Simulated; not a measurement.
# PbMnO3, B3LYP5: a self-consistent calculation at fixed positions

Program: an electronic-structure code (development build), plane waves with its own PAW datasets. The cell is a known structure type with other elements put in, at an estimated volume. It was generated, and needn't be a real material.

## Input

Lengths are in Å, energies in eV and positions fractional. Keys for the starting density, mixing and convergence are left out.

```yaml
crystal:
  lattice:
    - [3.84933438, 0.0, 0.0]
    - [0.0, 3.84933438, 0.0]
    - [0.0, 0.0, 4.08240629]
  atoms:
    - { symbol: Pb, position: [0.0, 0.0, 0.0] }
    - { symbol: Mn, position: [0.5, 0.5, 0.5368], spin: 4.5 }
    - { symbol: O, position: [0.5, 0.5, 0.11] }
    - { symbol: O, position: [0.5, 0.0, 0.609] }
    - { symbol: O, position: [0.0, 0.5, 0.609] }
kpoints:
  mp_grid: { grid: [5, 5, 5], shift: [0, 0, 0] }
magnetization:
  spin_polarized: true
scf:
  occupations: { method: fermi_dirac }
hamiltonian:
  pseudopotentials: { kind: paw }
  xc: b3lyp5
basis:
  ecutwfc: 420
```

## Result

- Free energy: -17519.5067 eV per cell, -3503.9013 eV per atom (its zero depends on the PAW datasets)
- Energy extrapolated to zero smearing: -17519.5064 eV per cell
- Valence electrons: 47
- k-points at the start of the run: 18
- Spin: collinear
- Total spin moment of the cell: about 3.0 μB

Electrons near each atom are the smooth valence density's integral over a sphere (radii in Å: Pb 1.40, Mn 1.40, O 0.95). The spheres may overlap, only waves up to 11 Å⁻¹ are summed, and the values aren't ionic charges. The spin moments are the program's own, from other spheres that don't overlap.

| Atom | Electrons | Spin moment, μB |
|---|---|---|
| Pb 1 | 11.84 | 0.01 |
| Mn 2 | 15.45 | 2.42 |
| O 3 | 5.71 | 0.09 |
| O 4 | 5.72 | 0.00 |
| O 5 | 5.72 | 0.00 |

Long-wave Fourier components of the smooth valence density, as the integral over the cell of the density times exp(-iG·r), in electrons:

| h k l | d, Å | Re | Im |
|---|---|---|---|
| 0 0 1 | 4.082 | -5.97 | 5.87 |
| 0 1 0 | 3.849 | -7.35 | 0.00 |
| 1 0 0 | 3.849 | -7.35 | 0.00 |
| 0 1 1 | 2.801 | 13.1 | 0.53 |
| 0 1 -1 | 2.801 | 13.1 | -0.53 |
| 1 0 1 | 2.801 | 13.1 | 0.53 |
| 1 0 -1 | 2.801 | 13.1 | -0.53 |
| 1 1 0 | 2.722 | 12.0 | 0.00 |
| 1 -1 0 | 2.722 | 12.0 | 0.00 |
| 1 1 1 | 2.265 | 5.39 | -4.94 |
| 1 1 -1 | 2.265 | 5.39 | 4.94 |
| 1 -1 1 | 2.265 | 5.39 | -4.94 |
| 1 -1 -1 | 2.265 | 5.39 | 4.94 |
| 0 0 2 | 2.041 | 13.1 | -12.7 |

This state isn't known to be the ground state.
